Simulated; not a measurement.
# Rh3Zr, PBE: a self-consistent calculation at fixed positions

Program: an electronic-structure code (development build), plane waves with its own PAW datasets. The cell is a known structure type with other elements put in, then strained and with its atoms displaced. It was generated, and needn't be a real material.

## Input

Lengths are in Å, energies in eV and positions fractional. Keys for the starting density, mixing and convergence are left out.

```yaml
crystal:
  lattice:
    - [3.960425, 0.046289, 0.104216]
    - [0.046289, 3.875295, -0.025172]
    - [0.104216, -0.025172, 3.814345]
  atoms:
    - { symbol: Rh, position: [0.922793, 0.511647, 0.530131] }
    - { symbol: Rh, position: [0.475932, 0.989758, 0.453945] }
    - { symbol: Rh, position: [0.491648, 0.574865, 0.000595] }
    - { symbol: Zr, position: [0.979884, 0.02553, 0.03332] }
kpoints:
  mp_grid: { grid: [5, 5, 5], shift: [0.0, 0.0, 0.0] }
magnetization:
  spin_polarized: false
scf:
  occupations: { method: fermi_dirac }
  lower_state_search: "off"
hamiltonian:
  pseudopotentials: { kind: paw }
  xc: pbe
basis:
  ecutwfc: 420
```

## Result

- Free energy: -23393.6652 eV per cell, -5848.4163 eV per atom (its zero depends on the PAW datasets)
- Energy extrapolated to zero smearing: -23393.6019 eV per cell
- Valence electrons: 63
- k-points at the start of the run: 63
- Spin: not polarised

Electrons near each atom are the smooth valence density's integral over a sphere (radii in Å: Rh 1.40, Zr 1.40). The spheres may overlap, only waves up to 11 Å⁻¹ are summed, and the values aren't ionic charges.

| Atom | Electrons |
|---|---|
| Rh 1 | 16.60 |
| Rh 2 | 16.69 |
| Rh 3 | 16.69 |
| Zr 4 | 10.49 |

Long-wave Fourier components of the smooth valence density, as its integral over the cell times exp(-iG·r), in electrons:

| h k l | d, Å | Re | Im |
|---|---|---|---|
| 1 0 0 | 3.955 | -6.48 | 4.38 |
| 0 1 0 | 3.874 | -3.81 | 6.31 |
| 0 0 1 | 3.810 | -4.52 | -2.87 |
| 1 0 1 | 2.821 | -5.17 | 0.42 |
| 1 1 0 | 2.802 | -4.42 | -10.5 |
| 0 1 -1 | 2.736 | -3.32 | 8.10 |
| 1 -1 0 | 2.735 | -4.59 | 0.35 |
| 0 1 1 | 2.698 | -3.53 | -3.34 |
| 1 0 -1 | 2.673 | -2.78 | -6.20 |
| 1 1 1 | 2.288 | 26.1 | 1.40 |
| 1 -1 1 | 2.273 | 25.7 | 10.1 |
| 1 1 -1 | 2.228 | 25.0 | 1.35 |
| 1 -1 -1 | 2.174 | 22.6 | 9.10 |
| 2 0 0 | 1.978 | 19.3 | 8.80 |

This state isn't known to be the ground state.
